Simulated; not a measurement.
# Na8Cl7, r2SCAN: a self-consistent calculation at fixed positions

Program: an electronic-structure code (development build), plane waves with its own PAW datasets. The cell is a crystal's, with a point defect. It was generated, and needn't be a real material.

## Input

Lengths are in Å, energies in eV and positions fractional. Keys for the starting density, mixing and convergence are left out.

```yaml
crystal:
  lattice:
    - [0.0, 5.67289892, 5.67289892]
    - [5.67289892, 0.0, 5.67289892]
    - [5.67289892, 5.67289892, 0.0]
  atoms:
    - { symbol: Na, position: [0.0, 0.0, 0.0] }
    - { symbol: Na, position: [0.0, 0.0, 0.5], spin: 0.1667 }
    - { symbol: Na, position: [0.0, 0.5, 0.0], spin: 0.1667 }
    - { symbol: Na, position: [0.0, 0.5, 0.5], spin: 0.1667 }
    - { symbol: Na, position: [0.5, 0.0, 0.0], spin: 0.1667 }
    - { symbol: Na, position: [0.5, 0.0, 0.5], spin: 0.1667 }
    - { symbol: Na, position: [0.5, 0.5, 0.0], spin: 0.1667 }
    - { symbol: Na, position: [0.5, 0.5, 0.5] }
    - { symbol: Cl, position: [0.25, 0.25, 0.25] }
    - { symbol: Cl, position: [0.25, 0.25, 0.75] }
    - { symbol: Cl, position: [0.25, 0.75, 0.25] }
    - { symbol: Cl, position: [0.25, 0.75, 0.75] }
    - { symbol: Cl, position: [0.75, 0.25, 0.25] }
    - { symbol: Cl, position: [0.75, 0.25, 0.75] }
    - { symbol: Cl, position: [0.75, 0.75, 0.25] }
kpoints:
  mp_grid: { grid: [3, 3, 3], shift: [0.0, 0.0, 0.0] }
magnetization:
  spin_polarized: true
scf:
  occupations: { method: fermi_dirac, width: 0.065 }
hamiltonian:
  pseudopotentials: { kind: paw }
  xc: r2scan
basis:
  ecutwfc: 500
```

## Result

- Free energy: -19522.1023 eV per cell, -1301.4735 eV per atom (its zero depends on the PAW datasets)
- Energy extrapolated to zero smearing: -19522.0982 eV per cell
- Valence electrons: 121
- k-points at the start of the run: 4
- Spin: collinear
- Total spin moment of the cell: about 1.0 μB

Electrons near each atom are the smooth valence density's integral over a sphere (radii in Å: Na 1.40, Cl 1.28). The spheres may overlap, only waves up to 11 Å⁻¹ are summed, and the values aren't ionic charges. The spin moments are the program's own, from other spheres that don't overlap.

| Atom | Electrons | Spin moment, μB |
|---|---|---|
| Na 1 | 8.24 | 0.00 |
| Na 2 | 8.22 | 0.02 |
| Na 3 | 8.22 | 0.02 |
| Na 4 | 8.22 | 0.02 |
| Na 5 | 8.22 | 0.02 |
| Na 6 | 8.22 | 0.02 |
| Na 7 | 8.22 | 0.02 |
| Na 8 | 8.24 | 0.00 |
| Cl 9 | 6.26 | 0.00 |
| Cl 10 | 6.25 | 0.02 |
| Cl 11 | 6.25 | 0.02 |
| Cl 12 | 6.25 | 0.02 |
| Cl 13 | 6.25 | 0.02 |
| Cl 14 | 6.25 | 0.02 |
| Cl 15 | 6.25 | 0.02 |

Long-wave Fourier components of the smooth valence density, as its integral over the cell times exp(-iG·r), in electrons:

| h k l | d, Å | Re | Im |
|---|---|---|---|
| 1 1 1 | 6.551 | 0.00 | 6.08 |
| 0 0 1 | 6.551 | 0.00 | -6.08 |
| 0 1 0 | 6.551 | 0.00 | -6.08 |
| 1 0 0 | 6.551 | 0.00 | -6.08 |
| 0 1 1 | 5.673 | 5.80 | 0.00 |
| 1 0 1 | 5.673 | 5.80 | 0.00 |
| 1 1 0 | 5.673 | 5.80 | 0.00 |
| 1 1 2 | 4.011 | -4.77 | 0.00 |
| 1 2 1 | 4.011 | -4.77 | 0.00 |
| 1 -1 0 | 4.011 | -4.77 | 0.00 |
| 2 1 1 | 4.011 | -4.77 | 0.00 |
| 0 1 -1 | 4.011 | -4.77 | 0.00 |
| 1 0 -1 | 4.011 | -4.77 | 0.00 |
| 0 1 2 | 3.421 | 0.00 | 4.12 |

This state isn't known to be the ground state.
